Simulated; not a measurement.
# ThPb3, PBE with spin-orbit coupling: a self-consistent calculation at fixed positions

Program: an electronic-structure code (development build), plane waves with its own PAW datasets. The cell is a known structure type with other elements put in, at an estimated volume. It was generated, and needn't be a real material.

## Input

Lengths are in Å, energies in eV and positions fractional. Keys for the starting density, mixing and convergence are left out.

```yaml
crystal:
  lattice:
    - [4.986229, 0.0, 0.0]
    - [0.0, 4.986229, 0.0]
    - [0.0, 0.0, 4.986229]
  atoms:
    - { symbol: Th, position: [0.0, 0.0, 0.0] }
    - { symbol: Pb, position: [0.0, 0.5, 0.5] }
    - { symbol: Pb, position: [0.5, 0.0, 0.5] }
    - { symbol: Pb, position: [0.5, 0.5, 0.0] }
kpoints:
  mp_grid: { grid: [4, 4, 4], shift: [0.0, 0.0, 0.0] }
magnetization:
  noncollinear: true
  spin_orbit: true
scf:
  occupations: { method: fermi_dirac }
hamiltonian:
  pseudopotentials: { kind: paw_fr }
  xc: pbe
basis:
  ecutwfc: 420
```

## Result

- Free energy: -49143.2911 eV per cell, -12285.8228 eV per atom (its zero depends on the PAW datasets)
- Energy extrapolated to zero smearing: -49143.2308 eV per cell
- Valence electrons: 54
- k-points at the start of the run: 10
- Spin: spinor wavefunctions, with every site's spin moment under 0.01 μB

Electrons near each atom are the smooth valence density's integral over a sphere (radii in Å: Th 1.40, Pb 1.40). The spheres may overlap, only waves up to 11 Å⁻¹ are summed, and the values aren't ionic charges.

| Atom | Electrons |
|---|---|
| Th 1 | 8.44 |
| Pb 2 | 12.09 |
| Pb 3 | 12.09 |
| Pb 4 | 12.09 |

Long-wave Fourier components of the smooth valence density, as its integral over the cell times exp(-iG·r), in electrons:

| h k l | d, Å | Re | Im |
|---|---|---|---|
| 0 0 1 | 4.986 | -3.29 | 0.00 |
| 0 1 0 | 4.986 | -3.29 | 0.00 |
| 1 0 0 | 4.986 | -3.29 | 0.00 |
| 0 1 1 | 3.526 | -3.79 | 0.00 |
| 0 1 -1 | 3.526 | -3.79 | 0.00 |
| 1 0 1 | 3.526 | -3.79 | 0.00 |
| 1 0 -1 | 3.526 | -3.79 | 0.00 |
| 1 1 0 | 3.526 | -3.79 | 0.00 |
| 1 -1 0 | 3.526 | -3.79 | 0.00 |
| 1 1 1 | 2.879 | 24.9 | 0.00 |
| 1 1 -1 | 2.879 | 24.9 | 0.00 |
| 1 -1 1 | 2.879 | 24.9 | 0.00 |
| 1 -1 -1 | 2.879 | 24.9 | 0.00 |
| 0 0 2 | 2.493 | 20.4 | 0.00 |

This state isn't known to be the ground state.
